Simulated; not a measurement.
# MgTb, r2SCAN0: a self-consistent calculation at fixed positions

Program: an electronic-structure code (development build), plane waves with its own PAW datasets. The cell matches entry 1538189 of the Crystallography Open Database, at 0.991 times its volume per atom.

## Input

Lengths are in Å, energies in eV and positions fractional. Keys for the starting density, mixing and convergence are left out.

```yaml
crystal:
  lattice:
    - [3.78425427, 0.0, 0.0]
    - [0.0, 3.78425427, 0.0]
    - [0.0, 0.0, 3.78425427]
  atoms:
    - { symbol: Mg, position: [0.0, 0.0, 0.0] }
    - { symbol: Tb, position: [0.5, 0.5, 0.5], spin: 6.0 }
kpoints:
  mp_grid: { grid: [3, 3, 3], shift: [0, 0, 0] }
magnetization:
  spin_polarized: true
scf:
  occupations: { method: fermi_dirac, width: 0.0174 }
hamiltonian:
  pseudopotentials: { kind: paw }
  xc: r2scan0
basis:
  ecutwfc: 500
```

## Result

The hybrid ran on the mesh above. Its free energy and density were then corrected to a 5×5×5 mesh, by adding the change that an r2SCAN run showed between the two meshes.

- Free energy: -11880.7809 eV per cell, -5940.3905 eV per atom (its zero depends on the PAW datasets)
- Valence electrons: 29
- Spin: collinear
- Total spin moment of the cell: about 6.9 μB

Electrons near each atom are the smooth valence density's integral over a sphere (radii in Å: Mg 1.40, Tb 1.40). The spheres may overlap, only waves up to 11 Å⁻¹ are summed, and the values aren't ionic charges. The spin moments are the program's own, from other spheres that don't overlap.

| Atom | Electrons | Spin moment, μB |
|---|---|---|
| Mg 1 | 8.96 | 0.04 |
| Tb 2 | 16.62 | 6.17 |

Long-wave Fourier components of the smooth valence density, as its integral over the cell times exp(-iG·r), in electrons:

| h k l | d, Å | Re | Im |
|---|---|---|---|
| 0 0 1 | 3.784 | -5.50 | 0.00 |
| 0 1 0 | 3.784 | -5.51 | 0.00 |
| 1 0 0 | 3.784 | -5.51 | 0.00 |
| 0 1 1 | 2.676 | 17.1 | 0.00 |
| 0 1 -1 | 2.676 | 17.1 | 0.00 |
| 1 0 1 | 2.676 | 17.1 | 0.00 |
| 1 0 -1 | 2.676 | 17.1 | 0.00 |
| 1 1 0 | 2.676 | 17.1 | 0.00 |
| 1 -1 0 | 2.676 | 17.1 | 0.00 |
| 1 1 1 | 2.185 | -2.51 | 0.00 |
| 1 1 -1 | 2.185 | -2.51 | 0.00 |
| 1 -1 1 | 2.185 | -2.51 | 0.00 |
| 1 -1 -1 | 2.185 | -2.51 | 0.00 |
| 0 0 2 | 1.892 | 12.7 | 0.00 |

A later search on this cell and these settings reached a lower state, so the state above isn't the ground state. A hybrid can settle in a wrong state on a partly filled d or f shell, so these values are doubtful.
